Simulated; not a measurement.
# Ga2Cu4Br6, PBE: a self-consistent calculation at fixed positions

Program: an electronic-structure code (development build), plane waves with its own PAW datasets. The cell is a known structure type with other elements put in, then strained and with its atoms displaced. It was generated, and needn't be a real material.

## Input

Lengths are in Å, energies in eV and positions fractional. Keys for the starting density, mixing and convergence are left out.

```yaml
crystal:
  lattice:
    - [4.515212, 5.75185, -0.011702]
    - [4.601958, -5.821198, -0.072061]
    - [0.049328, -0.028416, -5.394554]
  atoms:
    - { symbol: Ga, position: [0.672711, 0.334535, 0.74909] }
    - { symbol: Ga, position: [0.32693, 0.656479, 0.235353] }
    - { symbol: Cu, position: [0.855181, 0.840582, 0.970459] }
    - { symbol: Cu, position: [0.149207, 0.175337, 0.514227] }
    - { symbol: Cu, position: [0.165511, 0.163643, 0.003633] }
    - { symbol: Cu, position: [0.845885, 0.847448, 0.507129] }
    - { symbol: Br, position: [0.120973, 0.900293, 0.73208] }
    - { symbol: Br, position: [0.868126, 0.110738, 0.260183] }
    - { symbol: Br, position: [0.604935, 0.8261, 0.747082] }
    - { symbol: Br, position: [0.39853, 0.154067, 0.258901] }
    - { symbol: Br, position: [0.82944, 0.606561, 0.248235] }
    - { symbol: Br, position: [0.154489, 0.400219, 0.76877] }
kpoints:
  mp_grid: { grid: [3, 3, 4], shift: [0.0, 0.5, 0.5] }
magnetization:
  spin_polarized: false
scf:
  occupations: { method: fermi_dirac }
  lower_state_search: "off"
hamiltonian:
  pseudopotentials: { kind: paw }
  xc: pbe
basis:
  ecutwfc: 420
```

## Result

- Free energy: -50766.8678 eV per cell, -4230.5723 eV per atom (its zero depends on the PAW datasets)
- Energy extrapolated to zero smearing: -50766.8671 eV per cell
- Valence electrons: 144
- k-points at the start of the run: 18
- Spin: not polarised

Electrons near each atom are the smooth valence density's integral over a sphere (radii in Å: Ga 1.40, Cu 1.40, Br 1.40). The spheres may overlap, only waves up to 11 Å⁻¹ are summed, and the values aren't ionic charges.

| Atom | Electrons |
|---|---|
| Ga 1 | 11.38 |
| Ga 2 | 11.39 |
| Cu 3 | 19.12 |
| Cu 4 | 19.07 |
| Cu 5 | 19.07 |
| Cu 6 | 19.22 |
| Br 7 | 6.40 |
| Br 8 | 6.28 |
| Br 9 | 6.41 |
| Br 10 | 6.26 |
| Br 11 | 6.26 |
| Br 12 | 6.39 |

Long-wave Fourier components of the smooth valence density, as its integral over the cell times exp(-iG·r), in electrons:

| h k l | d, Å | Re | Im |
|---|---|---|---|
| 0 1 0 | 7.213 | 30.9 | -1.66 |
| 1 0 0 | 7.109 | 35.0 | -0.27 |
| 1 -1 0 | 5.786 | 61.8 | 1.62 |
| 0 0 1 | 5.394 | 0.10 | 5.09 |
| 1 1 0 | 4.558 | -14.1 | 1.71 |
| 0 1 1 | 4.363 | 6.07 | 3.93 |
| 1 0 1 | 4.313 | -13.0 | 0.72 |
| 1 0 -1 | 4.281 | 10.7 | -6.35 |
| 0 1 -1 | 4.277 | -9.00 | -1.35 |
| 1 -1 -1 | 3.966 | -9.62 | -7.61 |
| 1 -1 1 | 3.925 | 8.51 | 2.07 |
| 0 2 0 | 3.607 | -36.6 | 1.33 |
| 1 -2 0 | 3.571 | 46.4 | -1.24 |
| 2 0 0 | 3.554 | -34.1 | 0.80 |

This state isn't known to be the ground state.
